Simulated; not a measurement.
# CaTiO3, r2SCAN: a self-consistent calculation at fixed positions

Program: an electronic-structure code (development build), plane waves with its own PAW datasets. The cell matches entry 1011211 of the Crystallography Open Database, at 1.028 times its volume per atom.

## Input

Lengths are in Å, energies in eV and positions fractional. Keys for the starting density, mixing and convergence are left out.

```yaml
crystal:
  lattice:
    - [3.82941387, 0.0, 0.0]
    - [0.0, 3.82941387, 0.0]
    - [0.0, 0.0, 3.82941387]
  atoms:
    - { symbol: Ca, position: [0.0, 0.0, 0.0] }
    - { symbol: Ti, position: [0.5, 0.5, 0.5] }
    - { symbol: O, position: [0.5, 0.5, 0.0] }
    - { symbol: O, position: [0.0, 0.5, 0.5] }
    - { symbol: O, position: [0.5, 0.0, 0.5] }
kpoints:
  mp_grid: { grid: [5, 5, 5], shift: [0.0, 0.0, 0.0] }
magnetization:
  spin_polarized: false
scf:
  occupations: { method: fermi_dirac }
  lower_state_search: "off"
hamiltonian:
  pseudopotentials: { kind: paw }
  xc: r2scan
basis:
  ecutwfc: 500
```

## Result

- Free energy: -6040.8996 eV per cell, -1208.1799 eV per atom (its zero depends on the PAW datasets)
- Energy extrapolated to zero smearing: -6040.8996 eV per cell
- Valence electrons: 40
- k-points at the start of the run: 10
- Spin: not polarised

Electrons near each atom are the smooth valence density's integral over a sphere (radii in Å: Ca 1.40, Ti 1.40, O 0.95). The spheres may overlap, only waves up to 11 Å⁻¹ are summed, and the values aren't ionic charges.

| Atom | Electrons |
|---|---|
| Ca 1 | 8.34 |
| Ti 2 | 12.40 |
| O 3 | 5.80 |
| O 4 | 5.80 |
| O 5 | 5.80 |

Long-wave Fourier components of the smooth valence density, as its integral over the cell times exp(-iG·r), in electrons:

| h k l | d, Å | Re | Im |
|---|---|---|---|
| 0 0 1 | 3.829 | -6.89 | 0.00 |
| 0 1 0 | 3.829 | -6.89 | 0.00 |
| 1 0 0 | 3.829 | -6.89 | 0.00 |
| 0 1 1 | 2.708 | 7.41 | 0.00 |
| 0 1 -1 | 2.708 | 7.41 | 0.00 |
| 1 0 1 | 2.708 | 7.41 | 0.00 |
| 1 0 -1 | 2.708 | 7.41 | 0.00 |
| 1 1 0 | 2.708 | 7.41 | 0.00 |
| 1 -1 0 | 2.708 | 7.41 | 0.00 |
| 1 1 1 | 2.211 | 9.19 | 0.00 |
| 1 1 -1 | 2.211 | 9.19 | 0.00 |
| 1 -1 1 | 2.211 | 9.19 | 0.00 |
| 1 -1 -1 | 2.211 | 9.19 | 0.00 |
| 0 0 2 | 1.915 | 16.4 | 0.00 |

This state isn't known to be the ground state.
